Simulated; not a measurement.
# As2Se2V2, PBE: a self-consistent calculation at fixed positions

Program: an electronic-structure code (development build), plane waves with its own PAW datasets. The cell is a known structure type with other elements put in, then strained and with its atoms displaced. It was generated, and needn't be a real material.

## Input

Lengths are in Å, energies in eV and positions fractional. Keys for the starting density, mixing and convergence are left out.

```yaml
crystal:
  lattice:
    - [3.746345, 0.006272, -0.025597]
    - [0.006272, 3.736217, 0.024373]
    - [-0.053824, 0.051251, 7.784682]
  atoms:
    - { symbol: As, position: [0.020125, 0.029541, 0.015251] }
    - { symbol: As, position: [0.455956, 0.489397, 0.027419] }
    - { symbol: Se, position: [0.513657, 0.99485, 0.661542] }
    - { symbol: Se, position: [0.036952, 0.505362, 0.378238] }
    - { symbol: V, position: [0.514649, 0.94152, 0.265564] }
    - { symbol: V, position: [0.063666, 0.497045, 0.741924] }
kpoints:
  mp_grid: { grid: [5, 5, 3], shift: [0.5, 0.0, 0.0] }
magnetization:
  spin_polarized: false
scf:
  occupations: { method: fermi_dirac }
  lower_state_search: "off"
hamiltonian:
  pseudopotentials: { kind: paw }
  xc: pbe
basis:
  ecutwfc: 420
```

## Result

- Free energy: -26475.6689 eV per cell, -4412.6115 eV per atom (its zero depends on the PAW datasets)
- Energy extrapolated to zero smearing: -26475.5096 eV per cell
- Valence electrons: 88
- k-points at the start of the run: 38
- Spin: not polarised

Electrons near each atom are the smooth valence density's integral over a sphere (radii in Å: As 1.40, Se 1.40, V 1.40). The spheres may overlap, only waves up to 11 Å⁻¹ are summed, and the values aren't ionic charges.

| Atom | Electrons |
|---|---|
| As 1 | 14.22 |
| As 2 | 14.28 |
| Se 3 | 15.01 |
| Se 4 | 14.99 |
| V 5 | 12.02 |
| V 6 | 11.92 |

Long-wave Fourier components of the smooth valence density, as its integral over the cell times exp(-iG·r), in electrons:

| h k l | d, Å | Re | Im |
|---|---|---|---|
| 0 0 1 | 7.784 | 7.17 | -1.34 |
| 0 0 2 | 3.892 | -1.98 | -3.95 |
| 1 0 0 | 3.746 | -0.69 | -9.21 |
| 0 1 0 | 3.736 | -0.80 | 1.27 |
| 1 0 -1 | 3.394 | -2.22 | -2.90 |
| 0 1 1 | 3.385 | 4.94 | -1.97 |
| 1 0 1 | 3.357 | -0.19 | -2.55 |
| 0 1 -1 | 3.351 | -1.22 | -4.97 |
| 1 0 -2 | 2.718 | 4.42 | -19.8 |
| 0 1 2 | 2.713 | -5.19 | -20.8 |
| 1 0 2 | 2.680 | 7.56 | 16.3 |
| 0 1 -2 | 2.678 | -2.92 | 10.7 |
| 1 1 0 | 2.650 | -16.3 | 4.15 |
| 1 -1 0 | 2.641 | -15.0 | 12.0 |

This state isn't known to be the ground state.
